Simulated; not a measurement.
# S2LaRb, a composed functional: a self-consistent calculation at fixed positions

Program: an electronic-structure code (development build), plane waves with its own PAW datasets. The cell is a known structure type with other elements put in, then strained and with its atoms displaced. It was generated, and needn't be a real material.

## Input

Lengths are in Å, energies in eV and positions fractional. Keys for the starting density, mixing and convergence are left out.

```yaml
crystal:
  lattice:
    - [4.368445, -0.038058, -0.08933]
    - [-2.217181, 3.681498, 0.085917]
    - [-0.13735, -2.356687, 7.967581]
  atoms:
    - { symbol: S, position: [0.242203, 0.440845, 0.712808] }
    - { symbol: S, position: [0.780488, 0.518148, 0.292135] }
    - { symbol: La, position: [0.522452, 0.057214, 0.521412] }
    - { symbol: Rb, position: [0.031202, 0.012712, 0.999662] }
kpoints:
  mp_grid: { grid: [5, 5, 3], shift: [0.0, 0.5, 0.0] }
magnetization:
  spin_polarized: false
scf:
  occupations: { method: fermi_dirac, width: 0.1075 }
  lower_state_search: "off"
hamiltonian:
  pseudopotentials: { kind: paw }
  xc: { exchange: { rpbe: 0.84, slater: 0.16 }, correlation: lyp }
basis:
  ecutwfc: 420
```

## Result

- Free energy: -11268.8802 eV per cell, -2817.2200 eV per atom (its zero depends on the PAW datasets)
- Energy extrapolated to zero smearing: -11268.8802 eV per cell
- Valence electrons: 32
- k-points at the start of the run: 38
- Spin: not polarised

Electrons near each atom are the smooth valence density's integral over a sphere (radii in Å: S 1.32, La 1.40, Rb 1.40). The spheres may overlap, only waves up to 11 Å⁻¹ are summed, and the values aren't ionic charges.

| Atom | Electrons |
|---|---|
| S 1 | 5.38 |
| S 2 | 5.30 |
| La 3 | 8.13 |
| Rb 4 | 7.47 |

Long-wave Fourier components of the smooth valence density, as its integral over the cell times exp(-iG·r), in electrons:

| h k l | d, Å | Re | Im |
|---|---|---|---|
| 0 0 1 | 7.989 | -4.02 | 1.22 |
| 0 0 2 | 3.994 | 4.23 | -1.31 |
| 1 -1 0 | 3.759 | 0.86 | -1.99 |
| 1 0 0 | 3.665 | 0.74 | -0.34 |
| 0 1 -1 | 3.608 | 0.10 | 0.79 |
| 1 0 -1 | 3.578 | 3.17 | -0.65 |
| 1 -1 1 | 3.557 | 3.37 | 1.37 |
| 0 1 0 | 3.523 | 3.10 | -3.08 |
| 1 -1 -1 | 3.264 | 14.6 | -0.05 |
| 1 0 1 | 3.129 | 13.9 | -2.48 |
| 0 1 -2 | 3.095 | 14.0 | 0.16 |
| 1 0 -2 | 2.973 | 2.13 | -1.40 |
| 0 1 1 | 2.940 | 3.11 | 1.85 |
| 1 -1 2 | 2.903 | 2.03 | -0.73 |

This state isn't known to be the ground state.
